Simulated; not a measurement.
# Ir31, PBE: a self-consistent calculation at fixed positions

Program: an electronic-structure code (development build), plane waves with its own PAW datasets. The cell is a crystal's, with a point defect. It was generated, and needn't be a real material.

## Input

Lengths are in Å, energies in eV and positions fractional. Keys for the starting density, mixing and convergence are left out.

```yaml
crystal:
  lattice:
    - [-7.935614, 0.177003, 0.122179]
    - [-0.122179, -0.15567, 8.196367]
    - [3.729714, 7.510727, 3.881424]
  atoms:
    - { symbol: Ir, position: [0.02206, 0.037901, 0.978344] }
    - { symbol: Ir, position: [0.967851, 0.991288, 0.45906] }
    - { symbol: Ir, position: [0.731009, 0.268417, 0.494308] }
    - { symbol: Ir, position: [0.49371, 0.507384, 0.517598] }
    - { symbol: Ir, position: [0.993537, 0.50715, 0.492766] }
    - { symbol: Ir, position: [0.88766, 0.369569, 0.7489] }
    - { symbol: Ir, position: [0.754781, 0.217465, 0.973986] }
    - { symbol: Ir, position: [0.640886, 0.611853, 0.780259] }
    - { symbol: Ir, position: [0.524443, 0.514181, 0.005411] }
    - { symbol: Ir, position: [0.284777, 0.744578, 0.003004] }
    - { symbol: Ir, position: [0.994783, 0.52568, 0.996733] }
    - { symbol: Ir, position: [0.85312, 0.370826, 0.237246] }
    - { symbol: Ir, position: [0.607899, 0.644093, 0.243013] }
    - { symbol: Ir, position: [0.475701, 0.016999, 0.992143] }
    - { symbol: Ir, position: [0.380898, 0.842894, 0.274242] }
    - { symbol: Ir, position: [0.255411, 0.736279, 0.51761] }
    - { symbol: Ir, position: [0.118555, 0.146093, 0.237827] }
    - { symbol: Ir, position: [0.880078, 0.893419, 0.231546] }
    - { symbol: Ir, position: [0.802721, 0.736134, 0.527795] }
    - { symbol: Ir, position: [0.607793, 0.109132, 0.238831] }
    - { symbol: Ir, position: [0.476769, 0.968587, 0.493173] }
    - { symbol: Ir, position: [0.358562, 0.899121, 0.723321] }
    - { symbol: Ir, position: [0.252263, 0.283269, 0.473072] }
    - { symbol: Ir, position: [0.143989, 0.102715, 0.783839] }
    - { symbol: Ir, position: [0.875439, 0.861745, 0.763324] }
    - { symbol: Ir, position: [0.621734, 0.130476, 0.727994] }
    - { symbol: Ir, position: [0.344559, 0.383718, 0.736932] }
    - { symbol: Ir, position: [0.259374, 0.248185, 0.987664] }
    - { symbol: Ir, position: [0.092856, 0.646358, 0.699866] }
    - { symbol: Ir, position: [0.408195, 0.383645, 0.243295] }
    - { symbol: Ir, position: [0.096209, 0.629632, 0.24727] }
kpoints:
  mp_grid: { grid: [3, 3, 3], shift: [0.5, 0.5, 0.5] }
magnetization:
  spin_polarized: false
scf:
  occupations: { method: gaussian, width: 0.0472 }
  lower_state_search: "off"
hamiltonian:
  pseudopotentials: { kind: paw }
  xc: pbe
basis:
  ecutwfc: 420
```

## Result

- Free energy: -369977.2435 eV per cell, -11934.7498 eV per atom (its zero depends on the PAW datasets)
- Energy extrapolated to zero smearing: -369977.2204 eV per cell
- Valence electrons: 527
- k-points at the start of the run: 14
- Spin: not polarised

Electrons near each atom are the smooth valence density's integral over a sphere (radii in Å: Ir 1.40). The spheres may overlap, only waves up to 11 Å⁻¹ are summed, and the values aren't ionic charges.

| Atom | Electrons |
|---|---|
| Ir 1 | 16.37 |
| Ir 2 | 16.13 |
| Ir 3 | 15.98 |
| Ir 4 | 16.00 |
| Ir 5 | 16.18 |
| Ir 6 | 16.13 |
| Ir 7 | 16.08 |
| Ir 8 | 15.94 |
| Ir 9 | 16.07 |
| Ir 10 | 16.03 |
| Ir 11 | 15.87 |
| Ir 12 | 15.88 |
| Ir 13 | 16.01 |
| Ir 14 | 16.15 |
| Ir 15 | 16.07 |
| Ir 16 | 16.27 |
| Ir 17 | 15.91 |
| Ir 18 | 16.03 |
| Ir 19 | 16.54 |
| Ir 20 | 15.98 |
| Ir 21 | 16.01 |
| Ir 22 | 15.95 |
| Ir 23 | 15.89 |
| Ir 24 | 16.37 |
| Ir 25 | 15.85 |
| Ir 26 | 15.98 |
| Ir 27 | 16.10 |
| Ir 28 | 16.20 |
| Ir 29 | 16.64 |
| Ir 30 | 15.99 |
| Ir 31 | 15.92 |

Long-wave Fourier components of the smooth valence density, as its integral over the cell times exp(-iG·r), in electrons:

| h k l | d, Å | Re | Im |
|---|---|---|---|
| 0 0 1 | 7.667 | -13.6 | 2.26 |
| 0 1 0 | 7.347 | -3.64 | -7.60 |
| 1 0 0 | 7.178 | 0.83 | -14.4 |
| 0 1 1 | 7.105 | 10.9 | -25.5 |
| 1 0 -1 | 6.912 | -3.78 | -14.6 |
| 1 1 0 | 5.788 | 12.5 | -1.67 |
| 1 -1 -1 | 5.607 | -8.54 | 3.87 |
| 1 -1 0 | 4.662 | -12.9 | -9.32 |
| 1 1 1 | 4.631 | 11.3 | -25.4 |
| 1 1 -1 | 4.607 | 10.4 | -11.6 |
| 0 1 -1 | 4.417 | 10.9 | -23.3 |
| 1 -1 -2 | 4.401 | -12.4 | -17.0 |
| 1 0 1 | 4.389 | 0.38 | -1.42 |
| 0 1 2 | 4.259 | 9.45 | 8.41 |

This state isn't known to be the ground state.
